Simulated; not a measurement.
# Ni2F4, r2SCAN: a self-consistent calculation at fixed positions

Program: an electronic-structure code (development build), plane waves with its own PAW datasets. The cell matches entry 9007538 of the Crystallography Open Database, at 1.038 times its volume per atom.

## Input

Lengths are in Å, energies in eV and positions fractional. Keys for the starting density, mixing and convergence are left out.

```yaml
crystal:
  lattice:
    - [4.70776093, 0.0, 0.0]
    - [0.0, 4.70776093, 0.0]
    - [0.0, 0.0, 3.12224035]
  atoms:
    - { symbol: Ni, position: [0.0, 0.0, 0.0] }
    - { symbol: Ni, position: [0.5, 0.5, 0.5] }
    - { symbol: F, position: [0.3012, 0.3012, 0.0] }
    - { symbol: F, position: [0.1988, 0.8012, 0.5] }
    - { symbol: F, position: [0.6988, 0.6988, 0.0] }
    - { symbol: F, position: [0.8012, 0.1988, 0.5] }
kpoints:
  mp_grid: { grid: [4, 4, 6], shift: [0.0, 0.0, 0.0] }
magnetization:
  spin_polarized: true
scf:
  occupations: { method: cold, width: 0.1043 }
hamiltonian:
  pseudopotentials: { kind: paw }
  xc: r2scan
total_charge: 1
basis:
  ecutwfc: 500
```

## Result

- Free energy: -14936.5393 eV per cell, -2489.4232 eV per atom (its zero depends on the PAW datasets)
- Energy extrapolated to zero smearing: -14936.5379 eV per cell
- Valence electrons: 63
- k-points at the start of the run: 24
- Spin: collinear
- Total spin moment of the cell: about 5.0 μB

Electrons near each atom are the smooth valence density's integral over a sphere (radii in Å: Ni 1.38, F 0.96). The spheres may overlap, only waves up to 11 Å⁻¹ are summed, and the values aren't ionic charges. The spin moments are the program's own, from other spheres that don't overlap.

| Atom | Electrons | Spin moment, μB |
|---|---|---|
| Ni 1 | 17.15 | 2.06 |
| Ni 2 | 17.15 | 2.06 |
| F 3 | 6.69 | 0.19 |
| F 4 | 6.69 | 0.19 |
| F 5 | 6.69 | 0.19 |
| F 6 | 6.69 | 0.19 |

Long-wave Fourier components of the smooth valence density, as its integral over the cell times exp(-iG·r), in electrons:

| h k l | d, Å | Re | Im |
|---|---|---|---|
| 1 1 0 | 3.329 | 29.9 | 0.00 |
| 1 -1 0 | 3.329 | 29.9 | 0.00 |
| 0 1 1 | 2.602 | 18.4 | 0.00 |
| 0 1 -1 | 2.602 | 18.4 | 0.00 |
| 1 0 1 | 2.602 | 18.4 | 0.00 |
| 1 0 -1 | 2.602 | 18.4 | 0.00 |
| 0 2 0 | 2.354 | 8.58 | 0.00 |
| 2 0 0 | 2.354 | 8.58 | 0.00 |
| 1 1 1 | 2.277 | -16.2 | 0.00 |
| 1 1 -1 | 2.277 | -16.2 | 0.00 |
| 1 -1 1 | 2.277 | 16.2 | 0.00 |
| 1 -1 -1 | 2.277 | 16.2 | 0.00 |
| 1 2 0 | 2.105 | 9.56 | 0.00 |
| 1 -2 0 | 2.105 | -9.56 | 0.00 |

This state isn't known to be the ground state.
